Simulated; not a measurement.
# Ta6Sb2, a composed functional: a self-consistent calculation at fixed positions

Program: an electronic-structure code (development build), plane waves with its own PAW datasets. The cell matches entry 1538657 of the Crystallography Open Database, at 1.003 times its volume per atom.

## Input

Lengths are in Å, energies in eV and positions fractional. Keys for the starting density, mixing and convergence are left out.

```yaml
crystal:
  lattice:
    - [5.269979, 0.0, 0.0]
    - [0.0, 5.269979, 0.0]
    - [0.0, 0.0, 5.269979]
  atoms:
    - { symbol: Ta, position: [0.25, 0.0, 0.5] }
    - { symbol: Ta, position: [0.5, 0.75, 0.0] }
    - { symbol: Ta, position: [0.75, 0.0, 0.5] }
    - { symbol: Ta, position: [0.5, 0.25, 0.0] }
    - { symbol: Ta, position: [0.0, 0.5, 0.75] }
    - { symbol: Ta, position: [0.0, 0.5, 0.25] }
    - { symbol: Sb, position: [0.0, 0.0, 0.0] }
    - { symbol: Sb, position: [0.5, 0.5, 0.5] }
kpoints:
  mp_grid: { grid: [2, 2, 2], shift: [0, 0, 0] }
magnetization:
  spin_polarized: false
scf:
  occupations: { method: gaussian, width: 0.1879 }
hamiltonian:
  pseudopotentials: { kind: paw }
  xc:
    exchange: hjs_pbesol
    correlation: pbesol
    exx: { coeff: 0.239, omega: 0.246 }
basis:
  ecutwfc: 420
```

## Result

The hybrid ran on the mesh above. Its free energy and density were then corrected to a 4×4×4 mesh, by adding the change that a PBEsol run showed between the two meshes.

- Free energy: -71893.9399 eV per cell, -8986.7425 eV per atom (its zero depends on the PAW datasets)
- Valence electrons: 108
- k-points at the start of the run: 4
- Spin: not polarised

Electrons near each atom are the smooth valence density's integral over a sphere (radii in Å: Ta 1.40, Sb 1.40). The spheres may overlap, only waves up to 11 Å⁻¹ are summed, and the values aren't ionic charges.

| Atom | Electrons |
|---|---|
| Ta 1 | 11.34 |
| Ta 2 | 11.34 |
| Ta 3 | 11.34 |
| Ta 4 | 11.34 |
| Ta 5 | 11.34 |
| Ta 6 | 11.34 |
| Sb 7 | 13.42 |
| Sb 8 | 13.42 |

Long-wave Fourier components of the smooth valence density, as its integral over the cell times exp(-iG·r), in electrons:

| h k l | d, Å | Re | Im |
|---|---|---|---|
| 0 1 1 | 3.726 | 4.26 | 0.00 |
| 0 1 -1 | 3.726 | 4.26 | 0.00 |
| 1 0 1 | 3.726 | 4.26 | 0.00 |
| 1 0 -1 | 3.726 | 4.26 | 0.00 |
| 1 1 0 | 3.726 | 4.26 | 0.00 |
| 1 -1 0 | 3.726 | 4.26 | 0.00 |
| 0 0 2 | 2.635 | 27.1 | 0.00 |
| 0 2 0 | 2.635 | 27.1 | 0.00 |
| 2 0 0 | 2.635 | 27.1 | 0.00 |
| 0 1 2 | 2.357 | 18.3 | 0.00 |
| 0 1 -2 | 2.357 | 18.3 | 0.00 |
| 0 2 1 | 2.357 | -18.3 | 0.00 |
| 0 2 -1 | 2.357 | -18.3 | 0.00 |
| 1 0 2 | 2.357 | -18.3 | 0.00 |

This state isn't known to be the ground state.
